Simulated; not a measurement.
# WC2O2, a composed functional: a self-consistent calculation at fixed positions

Program: an electronic-structure code (development build), plane waves with its own PAW datasets. The system is an isolated atom, molecule or cluster in a periodic box.

## Input

Lengths are in Å, energies in eV and positions fractional. Keys for the starting density, mixing and convergence are left out.

```yaml
crystal:
  lattice:
    - [15.269513, 0.0, 0.0]
    - [0.0, 12.165195, 0.0]
    - [0.0, 0.0, 10.911]
  atoms:
    - { symbol: W, position: [0.497902068, 0.498678926, 0.492421524], spin: 1 }
    - { symbol: C, position: [0.364643358, 0.425295407, 0.547437926] }
    - { symbol: O, position: [0.300515062, 0.377200571, 0.579441078] }
    - { symbol: C, position: [0.636353102, 0.586625069, 0.44544282] }
    - { symbol: O, position: [0.699484938, 0.622799429, 0.420558922] }
kpoints:
  mp_grid: { grid: [1, 1, 1], shift: [0.0, 0.0, 0.0] }
magnetization:
  spin_polarized: true
scf:
  occupations: { method: gaussian, width: 0.0375 }
hamiltonian:
  pseudopotentials: { kind: paw }
  xc:
    exchange: { pbe: { weight: 1.0, kappa: 0.969, mu: 0.1245 } }
    correlation: pbe
total_charge: -1
basis:
  ecutwfc: 420
```

## Result

- Free energy: -11848.3556 eV per cell, -2369.6711 eV per atom (its zero depends on the PAW datasets)
- Energy extrapolated to zero smearing: -11848.3556 eV per cell
- Valence electrons: 35
- k-points at the start of the run: 1
- Spin: collinear
- Total spin moment of the cell: about 3.0 μB

Electrons near each atom are the smooth valence density's integral over a sphere (radii in Å: W 1.40, C 1.06, O 0.95). The spheres may overlap, only waves up to 11 Å⁻¹ are summed, and the values aren't ionic charges. The spin moments are the program's own, from other spheres that don't overlap.

| Atom | Electrons | Spin moment, μB |
|---|---|---|
| W 1 | 12.09 | 1.45 |
| C 2 | 4.55 | -0.04 |
| O 3 | 5.93 | -0.04 |
| C 4 | 5.05 | -0.01 |
| O 5 | 6.12 | -0.01 |

Long-wave Fourier components of the smooth valence density, as its integral over the cell times exp(-iG·r), in electrons:

| h k l | d, Å | Re | Im |
|---|---|---|---|
| 1 0 0 | 15.270 | -23.0 | -0.28 |
| 0 1 0 | 12.165 | -29.2 | 0.06 |
| 0 0 1 | 10.911 | -31.4 | -0.77 |
| 1 1 0 | 9.515 | 9.63 | 0.31 |
| 1 -1 0 | 9.515 | 31.0 | 0.35 |
| 1 0 1 | 8.877 | 28.2 | 0.99 |
| 1 0 -1 | 8.877 | 13.9 | -0.43 |
| 0 1 1 | 8.123 | 31.5 | 0.64 |
| 0 1 -1 | 8.123 | 21.4 | -0.72 |
| 2 0 0 | 7.635 | 2.31 | 0.40 |
| 1 1 1 | 7.171 | -16.6 | -0.89 |
| 1 1 -1 | 7.171 | -2.28 | 0.23 |
| 1 -1 1 | 7.171 | -31.3 | -1.06 |
| 1 -1 -1 | 7.171 | -24.6 | 0.40 |

This state isn't known to be the ground state.
